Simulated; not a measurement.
# As2Lu2Ag2, PBE: a self-consistent calculation at fixed positions

Program: an electronic-structure code (development build), plane waves with its own PAW datasets. The cell is a known structure type with other elements put in, then strained and with its atoms displaced. It was generated, and needn't be a real material.

## Input

Lengths are in Å, energies in eV and positions fractional. Keys for the starting density, mixing and convergence are left out.

```yaml
crystal:
  lattice:
    - [4.509352, 0.011134, -0.004602]
    - [-2.245034, 3.985429, 0.003582]
    - [-0.00718, 0.002308, 7.266467]
  atoms:
    - { symbol: As, position: [0.350968, 0.700114, 0.283577] }
    - { symbol: As, position: [0.678527, 0.360167, 0.766875] }
    - { symbol: Lu, position: [0.034151, 0.995053, 0.017367] }
    - { symbol: Lu, position: [0.973884, 0.961541, 0.46879] }
    - { symbol: Ag, position: [0.325373, 0.683007, 0.677079] }
    - { symbol: Ag, position: [0.702833, 0.397316, 0.177462] }
kpoints:
  mp_grid: { grid: [5, 5, 3], shift: [0.0, 0.0, 0.0] }
magnetization:
  spin_polarized: false
scf:
  occupations: { method: fermi_dirac }
  lower_state_search: "off"
hamiltonian:
  pseudopotentials: { kind: paw }
  xc: pbe
basis:
  ecutwfc: 420
```

## Result

- Free energy: -54360.5912 eV per cell, -9060.0985 eV per atom (its zero depends on the PAW datasets)
- Energy extrapolated to zero smearing: -54360.5302 eV per cell
- Valence electrons: 118
- k-points at the start of the run: 38
- Spin: not polarised

Electrons near each atom are the smooth valence density's integral over a sphere (radii in Å: As 1.40, Lu 1.40, Ag 1.40). The spheres may overlap, only waves up to 11 Å⁻¹ are summed, and the values aren't ionic charges.

| Atom | Electrons |
|---|---|
| As 1 | 14.14 |
| As 2 | 14.00 |
| Lu 3 | 22.84 |
| Lu 4 | 22.85 |
| Ag 5 | 18.16 |
| Ag 6 | 18.26 |

Long-wave Fourier components of the smooth valence density, as its integral over the cell times exp(-iG·r), in electrons:

| h k l | d, Å | Re | Im |
|---|---|---|---|
| 0 0 1 | 7.266 | -1.17 | -6.79 |
| 0 1 0 | 3.991 | 9.70 | 12.2 |
| 1 0 0 | 3.934 | 15.4 | 1.14 |
| 1 -1 0 | 3.918 | 12.5 | -9.81 |
| 0 0 2 | 3.633 | -2.76 | -12.4 |
| 0 1 1 | 3.499 | -0.93 | -20.6 |
| 0 1 -1 | 3.497 | -2.42 | -11.8 |
| 1 0 -1 | 3.462 | -2.69 | 13.3 |
| 1 0 1 | 3.458 | 6.57 | 1.30 |
| 1 -1 -1 | 3.452 | 5.86 | -9.09 |
| 1 -1 1 | 3.446 | -1.14 | -23.9 |
| 0 1 2 | 2.688 | 46.2 | 11.9 |
| 0 1 -2 | 2.686 | 47.4 | -10.3 |
| 1 0 -2 | 2.671 | 43.6 | -9.05 |

This state isn't known to be the ground state.
